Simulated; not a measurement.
# CuGe7O16, PBE +U: a self-consistent calculation at fixed positions

Program: an electronic-structure code (development build), plane waves with its own PAW datasets. The cell is a crystal's, with a point defect. It was generated, and needn't be a real material.

## Input

Lengths are in Å, energies in eV and positions fractional. Keys for the starting density, mixing and convergence are left out.

```yaml
crystal:
  lattice:
    - [4.40991229, 4.40991229, 0.0]
    - [-4.40991229, 4.40991229, 0.0]
    - [0.0, 0.0, 5.82108423]
  atoms:
    - { symbol: Cu, position: [0.0, 0.0, 0.0], spin: 1.0 }
    - { symbol: Ge, position: [0.0, 0.0, 0.5] }
    - { symbol: Ge, position: [0.5, 0.5, 0.0] }
    - { symbol: Ge, position: [0.5, 0.5, 0.5] }
    - { symbol: Ge, position: [0.5, 0.0, 0.25] }
    - { symbol: Ge, position: [0.5, 0.0, 0.75] }
    - { symbol: Ge, position: [0.0, 0.5, 0.25] }
    - { symbol: Ge, position: [0.0, 0.5, 0.75] }
    - { symbol: O, position: [0.298215651, 0.0, 0.0] }
    - { symbol: O, position: [0.304, 0.0, 0.5] }
    - { symbol: O, position: [0.804, 0.5, 0.0] }
    - { symbol: O, position: [0.804, 0.5, 0.5] }
    - { symbol: O, position: [0.701784349, 0.0, 0.0] }
    - { symbol: O, position: [0.696, 0.0, 0.5] }
    - { symbol: O, position: [0.196, 0.5, 0.0] }
    - { symbol: O, position: [0.196, 0.5, 0.5] }
    - { symbol: O, position: [0.5, 0.696, 0.25] }
    - { symbol: O, position: [0.5, 0.696, 0.75] }
    - { symbol: O, position: [0.0, 0.192279664, 0.245254673] }
    - { symbol: O, position: [0.0, 0.192279664, 0.754745327] }
    - { symbol: O, position: [0.5, 0.304, 0.25] }
    - { symbol: O, position: [0.5, 0.304, 0.75] }
    - { symbol: O, position: [0.0, 0.807720336, 0.245254673] }
    - { symbol: O, position: [0.0, 0.807720336, 0.754745327] }
kpoints:
  mp_grid: { grid: [3, 3, 3], shift: [0.0, 0.0, 0.0] }
magnetization:
  spin_polarized: true
scf:
  occupations: { method: fermi_dirac }
hamiltonian:
  pseudopotentials: { kind: paw }
  xc: pbe
  hubbard:
    projectors: all-electron-ortho-atomic
    sites: [{ species: Cu, l: d, u_eff: 5.59 }]
basis:
  ecutwfc: 420
total_charge: -2
```

## Result

- Free energy: -45738.2906 eV per cell, -1905.7621 eV per atom (its zero depends on the PAW datasets)
- Energy extrapolated to zero smearing: -45738.2786 eV per cell
- Valence electrons: 215
- k-points at the start of the run: 14 (the crystal's symmetry wasn't imposed)
- Spin: collinear

Electrons near each atom are the smooth valence density's integral over a sphere (radii in Å: Cu 1.40, Ge 1.40, O 0.95). The spheres may overlap, only waves up to 11 Å⁻¹ are summed, and the values aren't ionic charges. The spin moments are the program's own, from other spheres that don't overlap.

| Atom | Electrons | Spin moment, μB |
|---|---|---|
| Cu 1 | 20.53 | 0.72 |
| Ge 2 | 14.42 | 0.00 |
| Ge 3 | 14.46 | 0.00 |
| Ge 4 | 14.48 | 0.00 |
| Ge 5 | 14.41 | 0.00 |
| Ge 6 | 14.41 | 0.00 |
| Ge 7 | 14.40 | 0.00 |
| Ge 8 | 14.40 | 0.00 |
| O 9 | 5.81 | 0.04 |
| O 10 | 5.85 | 0.00 |
| O 11 | 5.85 | 0.00 |
| O 12 | 5.85 | 0.01 |
| O 13 | 5.81 | 0.04 |
| O 14 | 5.85 | 0.00 |
| O 15 | 5.85 | 0.00 |
| O 16 | 5.85 | 0.01 |
| O 17 | 5.85 | 0.00 |
| O 18 | 5.85 | 0.00 |
| O 19 | 5.82 | 0.03 |
| O 20 | 5.82 | 0.07 |
| O 21 | 5.85 | 0.00 |
| O 22 | 5.85 | 0.00 |
| O 23 | 5.82 | 0.07 |
| O 24 | 5.82 | 0.03 |

Eigenvalues of the Hubbard occupation matrices (spin up; spin down):

- Cu 1 3d: 0.98 0.99 0.99 0.99 1.00; 0.35 0.94 0.99 0.99 1.00

Long-wave Fourier components of the smooth valence density, as its integral over the cell times exp(-iG·r), in electrons:

| h k l | d, Å | Re | Im |
|---|---|---|---|
| 0 1 0 | 6.237 | 5.91 | 0.00 |
| 1 0 0 | 6.237 | 5.81 | 0.00 |
| 0 0 1 | 5.821 | 5.99 | 0.00 |
| 1 1 0 | 4.410 | 6.03 | 0.00 |
| 1 -1 0 | 4.410 | 6.03 | 0.00 |
| 0 1 1 | 4.255 | 5.53 | 0.00 |
| 0 1 -1 | 4.255 | 5.63 | 0.00 |
| 1 0 1 | 4.255 | 6.12 | 0.00 |
| 1 0 -1 | 4.255 | 6.12 | 0.00 |
| 1 1 1 | 3.515 | 5.57 | 0.00 |
| 1 1 -1 | 3.515 | 5.66 | 0.00 |
| 1 -1 1 | 3.515 | 5.66 | 0.00 |
| 1 -1 -1 | 3.515 | 5.57 | 0.00 |
| 0 2 0 | 3.118 | 90.6 | 0.00 |

This state isn't known to be the ground state.
